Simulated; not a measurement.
# V3NbCo4Si4, r2SCAN: a self-consistent calculation at fixed positions

Program: an electronic-structure code (development build), plane waves with its own PAW datasets. The cell is a crystal's, with a point defect. It was generated, and needn't be a real material.

## Input

Lengths are in Å, energies in eV and positions fractional. Keys for the starting density, mixing and convergence are left out.

```yaml
crystal:
  lattice:
    - [5.805544, 0.196118, 0.064798]
    - [0.118469, 3.534481, 0.046975]
    - [0.074619, 0.089551, 7.126275]
  atoms:
    - { symbol: V, position: [0.030248, 0.237404, 0.830428] }
    - { symbol: Nb, position: [0.476911, 0.751557, 0.320976] }
    - { symbol: V, position: [0.519447, 0.241624, 0.676651] }
    - { symbol: V, position: [0.972928, 0.76436, 0.17983] }
    - { symbol: Co, position: [0.140688, 0.239056, 0.437748] }
    - { symbol: Co, position: [0.34373, 0.755735, 0.940524] }
    - { symbol: Co, position: [0.65272, 0.245578, 0.061858] }
    - { symbol: Co, position: [0.85392, 0.73666, 0.562322] }
    - { symbol: Si, position: [0.261816, 0.24741, 0.113932] }
    - { symbol: Si, position: [0.235851, 0.749426, 0.628288] }
    - { symbol: Si, position: [0.752729, 0.232806, 0.374879] }
    - { symbol: Si, position: [0.722504, 0.767112, 0.869387] }
kpoints:
  mp_grid: { grid: [3, 5, 3], shift: [0.5, 0.0, 0.0] }
magnetization:
  spin_polarized: false
scf:
  occupations: { method: cold, width: 0.1063 }
  lower_state_search: "off"
hamiltonian:
  pseudopotentials: { kind: paw }
  xc: r2scan
basis:
  ecutwfc: 500
```

## Result

- Free energy: -36402.8317 eV per cell, -3033.5693 eV per atom (its zero depends on the PAW datasets)
- Energy extrapolated to zero smearing: -36402.8353 eV per cell
- Valence electrons: 136
- k-points at the start of the run: 23
- Spin: not polarised

Electrons near each atom are the smooth valence density's integral over a sphere (radii in Å: V 1.40, Nb 1.40, Co 1.39, Si 1.40). The spheres may overlap, only waves up to 11 Å⁻¹ are summed, and the values aren't ionic charges.

| Atom | Electrons |
|---|---|
| V 1 | 12.34 |
| Nb 2 | 11.63 |
| V 3 | 12.38 |
| V 4 | 12.33 |
| Co 5 | 17.30 |
| Co 6 | 17.48 |
| Co 7 | 17.39 |
| Co 8 | 17.32 |
| Si 9 | 4.31 |
| Si 10 | 4.19 |
| Si 11 | 4.33 |
| Si 12 | 4.13 |

Long-wave Fourier components of the smooth valence density, as its integral over the cell times exp(-iG·r), in electrons:

| h k l | d, Å | Re | Im |
|---|---|---|---|
| 0 0 1 | 7.123 | 0.83 | 0.04 |
| 1 0 0 | 5.795 | 1.80 | -0.28 |
| 1 0 1 | 4.541 | -13.6 | -2.05 |
| 1 0 -1 | 4.451 | -16.2 | 0.19 |
| 0 0 2 | 3.562 | 17.8 | -0.76 |
| 0 1 0 | 3.528 | 3.21 | -1.33 |
| 0 1 1 | 3.193 | 7.85 | -0.28 |
| 0 1 -1 | 3.131 | -4.95 | 0.76 |
| 1 1 0 | 3.107 | 0.50 | 0.04 |
| 1 0 2 | 3.062 | 28.6 | 1.86 |
| 1 0 -2 | 3.007 | -27.6 | -2.72 |
| 1 -1 0 | 2.928 | 0.18 | -2.79 |
| 2 0 0 | 2.897 | 10.6 | -1.15 |
| 1 1 1 | 2.882 | 33.4 | -0.84 |

This state isn't known to be the ground state.
